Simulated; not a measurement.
# Te2RuSc6, r2SCAN: a self-consistent calculation at fixed positions

Program: an electronic-structure code (development build), plane waves with its own PAW datasets. The cell is a known structure type with other elements put in, then strained and with its atoms displaced. It was generated, and needn't be a real material.

## Input

Lengths are in Å, energies in eV and positions fractional. Keys for the starting density, mixing and convergence are left out.

```yaml
crystal:
  lattice:
    - [7.361465, 0.026565, -0.070149]
    - [-3.657726, 6.55127, 0.062307]
    - [-0.035539, 0.015931, 3.709291]
  atoms:
    - { symbol: Te, position: [0.371427, 0.687823, 0.018349] }
    - { symbol: Te, position: [0.698666, 0.378794, 0.974435] }
    - { symbol: Ru, position: [9.6e-05, 0.986126, 0.51841] }
    - { symbol: Sc, position: [0.617482, 0.008618, 0.487612] }
    - { symbol: Sc, position: [0.371873, 0.38554, 0.44043] }
    - { symbol: Sc, position: [0.036074, 0.636632, 0.505236] }
    - { symbol: Sc, position: [0.270446, 0.025239, 0.057439] }
    - { symbol: Sc, position: [0.75167, 0.75342, 0.023574] }
    - { symbol: Sc, position: [0.041176, 0.241174, 0.011802] }
kpoints:
  mp_grid: { grid: [3, 3, 5], shift: [0.0, 0.5, 0.5] }
magnetization:
  spin_polarized: false
scf:
  occupations: { method: fermi_dirac }
  lower_state_search: "off"
hamiltonian:
  pseudopotentials: { kind: paw }
  xc: r2scan
basis:
  ecutwfc: 500
```

## Result

- Free energy: -32729.0745 eV per cell, -3636.5638 eV per atom (its zero depends on the PAW datasets)
- Energy extrapolated to zero smearing: -32728.9618 eV per cell
- Valence electrons: 114
- k-points at the start of the run: 23
- Spin: not polarised

Electrons near each atom are the smooth valence density's integral over a sphere (radii in Å: Te 1.40, Ru 1.40, Sc 1.40). The spheres may overlap, only waves up to 11 Å⁻¹ are summed, and the values aren't ionic charges.

| Atom | Electrons |
|---|---|
| Te 1 | 14.49 |
| Te 2 | 14.37 |
| Ru 3 | 15.49 |
| Sc 4 | 9.58 |
| Sc 5 | 9.74 |
| Sc 6 | 9.61 |
| Sc 7 | 9.81 |
| Sc 8 | 9.92 |
| Sc 9 | 9.84 |

Long-wave Fourier components of the smooth valence density, as its integral over the cell times exp(-iG·r), in electrons:

| h k l | d, Å | Re | Im |
|---|---|---|---|
| 0 1 0 | 6.564 | 5.16 | 3.46 |
| 1 0 0 | 6.440 | 4.01 | -1.84 |
| 1 -1 0 | 6.401 | 9.96 | -0.29 |
| 1 1 0 | 3.773 | 12.2 | -3.18 |
| 1 -2 0 | 3.750 | 16.0 | 6.49 |
| 0 0 1 | 3.709 | 10.3 | -5.53 |
| 2 -1 0 | 3.680 | 18.9 | -7.62 |
| 0 2 0 | 3.282 | 3.05 | 1.56 |
| 0 1 1 | 3.241 | -11.7 | -0.89 |
| 1 -1 -1 | 3.238 | -6.56 | 2.91 |
| 1 0 -1 | 3.232 | -6.61 | -1.15 |
| 2 0 0 | 3.220 | 0.74 | -0.42 |
| 0 1 -1 | 3.217 | -12.4 | 0.56 |
| 2 -2 0 | 3.200 | 1.54 | 3.19 |

This state isn't known to be the ground state.
